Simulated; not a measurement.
# O12Ti4B4, PBE +U: a self-consistent calculation at fixed positions

Program: an electronic-structure code (development build), plane waves with its own PAW datasets. The cell matches entry 8103469 of the Crystallography Open Database, at 0.976 times its volume per atom.

## Input

Lengths are in Å, energies in eV and positions fractional. Keys for the starting density, mixing and convergence are left out.

```yaml
crystal:
  lattice:
    - [2.3170598, 1.33775824, 4.9424096]
    - [-2.3170598, 1.33775824, 4.9424096]
    - [0.0, -5.35101312, 9.88481919]
  atoms:
    - { symbol: O, position: [0.95163, 0.25, 0.274185] }
    - { symbol: O, position: [0.95163, 0.25, 0.774185] }
    - { symbol: O, position: [0.54837, 0.95163, 0.125] }
    - { symbol: O, position: [0.54837, 0.95163, 0.625] }
    - { symbol: O, position: [0.25, 0.54837, 0.475815] }
    - { symbol: O, position: [0.25, 0.54837, 0.975815] }
    - { symbol: O, position: [0.04837, 0.75, 0.225815] }
    - { symbol: O, position: [0.04837, 0.75, 0.725815] }
    - { symbol: O, position: [0.45163, 0.04837, 0.375] }
    - { symbol: O, position: [0.45163, 0.04837, 0.875] }
    - { symbol: O, position: [0.75, 0.45163, 0.024185] }
    - { symbol: O, position: [0.75, 0.45163, 0.524185] }
    - { symbol: Ti, position: [0.0, 0.0, 0.0] }
    - { symbol: Ti, position: [0.0, 0.0, 0.5] }
    - { symbol: Ti, position: [0.5, 0.5, 0.25] }
    - { symbol: Ti, position: [0.5, 0.5, 0.75] }
    - { symbol: B, position: [0.25, 0.25, 0.125] }
    - { symbol: B, position: [0.25, 0.25, 0.625] }
    - { symbol: B, position: [0.75, 0.75, 0.375] }
    - { symbol: B, position: [0.75, 0.75, 0.875] }
kpoints:
  mp_grid: { grid: [5, 5, 3], shift: [0.0, 0.0, 0.0] }
magnetization:
  spin_polarized: true
scf:
  occupations: { method: cold, width: 0.0733 }
hamiltonian:
  pseudopotentials: { kind: paw }
  xc: pbe
  hubbard:
    projectors: all-electron-ortho-atomic
    sites: [{ species: Ti, l: d, u: 7.29, j: 0.87 }]
basis:
  ecutwfc: 420
```

## Result

- Free energy: -17439.9890 eV per cell, -871.9994 eV per atom (its zero depends on the PAW datasets)
- Energy extrapolated to zero smearing: -17439.9890 eV per cell
- Valence electrons: 132
- k-points at the start of the run: 24
- Spin: collinear
- Total spin moment of the cell: about 4.0 μB

Electrons near each atom are the smooth valence density's integral over a sphere (radii in Å: O 0.95, Ti 1.40, B 1.15). The spheres may overlap, only waves up to 11 Å⁻¹ are summed, and the values aren't ionic charges. The spin moments are the program's own, from other spheres that don't overlap.

| Atom | Electrons | Spin moment, μB |
|---|---|---|
| O 1 | 5.96 | 0.00 |
| O 2 | 5.96 | 0.00 |
| O 3 | 5.96 | 0.00 |
| O 4 | 5.96 | 0.00 |
| O 5 | 5.96 | 0.00 |
| O 6 | 5.96 | 0.00 |
| O 7 | 5.96 | 0.00 |
| O 8 | 5.96 | 0.00 |
| O 9 | 5.96 | 0.00 |
| O 10 | 5.96 | 0.00 |
| O 11 | 5.96 | 0.00 |
| O 12 | 5.96 | 0.00 |
| Ti 13 | 11.29 | 0.73 |
| Ti 14 | 11.29 | 0.73 |
| Ti 15 | 11.29 | 0.73 |
| Ti 16 | 11.29 | 0.73 |
| B 17 | 5.27 | 0.00 |
| B 18 | 5.27 | 0.00 |
| B 19 | 5.27 | 0.00 |
| B 20 | 5.27 | 0.00 |

Long-wave Fourier components of the smooth valence density, as its integral over the cell times exp(-iG·r), in electrons:

| h k l | d, Å | Re | Im |
|---|---|---|---|
| 0 1 0 | 3.874 | -0.08 | 0.00 |
| 1 0 0 | 3.874 | 0.08 | 0.00 |
| 1 1 0 | 3.529 | 18.1 | 0.00 |
| 1 0 2 | 3.529 | 18.2 | 0.00 |
| 0 1 2 | 3.529 | 18.2 | 0.00 |
| 2 1 2 | 2.723 | 37.4 | 0.00 |
| 1 2 2 | 2.723 | 37.4 | 0.00 |
| 1 1 4 | 2.723 | 37.4 | 0.00 |
| 2 2 4 | 2.471 | -26.0 | 0.00 |
| 2 1 4 | 2.385 | 0.37 | 0.00 |
| 1 2 4 | 2.385 | -0.37 | 0.00 |
| 1 -1 0 | 2.317 | 4.62 | 0.00 |
| 0 1 -2 | 2.317 | 4.48 | 0.00 |
| 1 0 -2 | 2.317 | 4.48 | 0.00 |

This state isn't known to be the ground state.
